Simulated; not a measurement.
# SbBeF6, PBE: a self-consistent calculation at fixed positions

Program: an electronic-structure code (development build), plane waves with its own PAW datasets. The cell is a known structure type with other elements put in, then strained and with its atoms displaced. It was generated, and needn't be a real material.

## Input

Lengths are in Å, energies in eV and positions fractional. Keys for the starting density, mixing and convergence are left out.

```yaml
crystal:
  lattice:
    - [2.629429, 4.681293, 0.050798]
    - [-2.609673, 4.669887, -0.006922]
    - [0.043687, -3.094996, 4.637034]
  atoms:
    - { symbol: Sb, position: [0.034685, 0.967809, 0.986541] }
    - { symbol: Be, position: [0.482036, 0.499226, 0.525485] }
    - { symbol: F, position: [0.421985, 0.812904, 0.237082] }
    - { symbol: F, position: [0.019548, 0.426823, 0.252712] }
    - { symbol: F, position: [0.810963, 0.020824, 0.247397] }
    - { symbol: F, position: [0.597351, 0.202751, 0.75916] }
    - { symbol: F, position: [0.995384, 0.585441, 0.747893] }
    - { symbol: F, position: [0.205221, 0.975605, 0.735156] }
kpoints:
  mp_grid: { grid: [4, 4, 4], shift: [0.0, 0.0, 0.0] }
magnetization:
  spin_polarized: false
scf:
  occupations: { method: fermi_dirac, width: 0.0128 }
  lower_state_search: "off"
hamiltonian:
  pseudopotentials: { kind: paw }
  xc: pbe
basis:
  ecutwfc: 420
```

## Result

- Free energy: -11424.7388 eV per cell, -1428.0924 eV per atom (its zero depends on the PAW datasets)
- Energy extrapolated to zero smearing: -11424.7374 eV per cell
- Valence electrons: 59
- k-points at the start of the run: 36
- Spin: not polarised

Electrons near each atom are the smooth valence density's integral over a sphere (radii in Å: Sb 1.40, Be 1.31, F 0.96). The spheres may overlap, only waves up to 11 Å⁻¹ are summed, and the values aren't ionic charges.

| Atom | Electrons |
|---|---|
| Sb 1 | 13.59 |
| Be 2 | 0.75 |
| F 3 | 6.72 |
| F 4 | 6.63 |
| F 5 | 6.63 |
| F 6 | 6.65 |
| F 7 | 6.73 |
| F 8 | 6.66 |

Long-wave Fourier components of the smooth valence density, as its integral over the cell times exp(-iG·r), in electrons:

| h k l | d, Å | Re | Im |
|---|---|---|---|
| 0 0 1 | 4.651 | 10.7 | 0.97 |
| 1 1 -1 | 4.421 | 16.6 | -2.22 |
| 1 0 0 | 4.381 | 16.0 | -2.55 |
| 0 1 0 | 4.318 | 15.7 | 2.46 |
| 1 1 0 | 3.901 | 7.68 | 0.41 |
| 0 1 -1 | 3.844 | 6.70 | 1.69 |
| 1 0 -1 | 3.787 | 4.86 | -2.01 |
| 1 0 1 | 2.807 | 11.1 | -0.72 |
| 1 1 -2 | 2.783 | 12.9 | -1.49 |
| 0 1 1 | 2.752 | 11.2 | 1.97 |
| 2 1 -1 | 2.683 | -3.54 | -0.44 |
| 1 2 -1 | 2.674 | -6.56 | 2.21 |
| 1 -1 0 | 2.619 | -7.22 | -3.12 |
| 1 1 1 | 2.406 | 2.51 | 1.83 |

This state isn't known to be the ground state.
